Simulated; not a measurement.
# Co4Tb2, PBE: a self-consistent calculation at fixed positions

Program: an electronic-structure code (development build), plane waves with its own PAW datasets. The cell is a known structure type with other elements put in, at an estimated volume. It was generated, and needn't be a real material.

## Input

Lengths are in Å, energies in eV and positions fractional. Keys for the starting density, mixing and convergence are left out.

```yaml
crystal:
  lattice:
    - [0.0, 3.547027, 3.547027]
    - [3.547027, 0.0, 3.547027]
    - [3.547027, 3.547027, 0.0]
  atoms:
    - { symbol: Co, position: [0.625, 0.625, 0.625] }
    - { symbol: Co, position: [0.125, 0.625, 0.625] }
    - { symbol: Co, position: [0.625, 0.625, 0.125] }
    - { symbol: Co, position: [0.625, 0.125, 0.625] }
    - { symbol: Tb, position: [0.0, 0.0, 0.0] }
    - { symbol: Tb, position: [0.25, 0.25, 0.25] }
kpoints:
  mp_grid: { grid: [5, 5, 5], shift: [0.0, 0.0, 0.0] }
magnetization:
  spin_polarized: false
scf:
  occupations: { method: tetrahedron }
  lower_state_search: "off"
hamiltonian:
  pseudopotentials: { kind: paw }
  xc: pbe
basis:
  ecutwfc: 420
```

## Result

- Free energy: -40381.9990 eV per cell, -6730.3332 eV per atom (its zero depends on the PAW datasets)
- Valence electrons: 106
- k-points at the start of the run: 10
- Spin: not polarised

Electrons near each atom are the smooth valence density's integral over a sphere (radii in Å: Co 1.39, Tb 1.40). The spheres may overlap, only waves up to 11 Å⁻¹ are summed, and the values aren't ionic charges.

| Atom | Electrons |
|---|---|
| Co 1 | 16.82 |
| Co 2 | 16.82 |
| Co 3 | 16.82 |
| Co 4 | 16.82 |
| Tb 5 | 16.99 |
| Tb 6 | 16.99 |

Long-wave Fourier components of the smooth valence density, as its integral over the cell times exp(-iG·r), in electrons:

| h k l | d, Å | Re | Im |
|---|---|---|---|
| 0 1 0 | 4.096 | -6.08 | 6.08 |
| 1 0 0 | 4.096 | -6.08 | 6.08 |
| 0 0 1 | 4.096 | -6.08 | 6.08 |
| 1 1 1 | 4.096 | -6.08 | -6.08 |
| 0 1 -1 | 2.508 | 19.8 | 0.00 |
| 1 0 -1 | 2.508 | 19.8 | 0.00 |
| 1 2 1 | 2.508 | 19.8 | 0.00 |
| 1 -1 0 | 2.508 | 19.8 | 0.00 |
| 2 1 1 | 2.508 | 19.8 | 0.00 |
| 1 1 2 | 2.508 | 19.8 | 0.00 |
| 0 1 2 | 2.139 | 22.6 | 22.6 |
| 0 2 1 | 2.139 | 22.6 | 22.6 |
| 1 0 2 | 2.139 | 22.6 | 22.6 |
| 1 1 -1 | 2.139 | 22.6 | -22.6 |

This state isn't known to be the ground state.
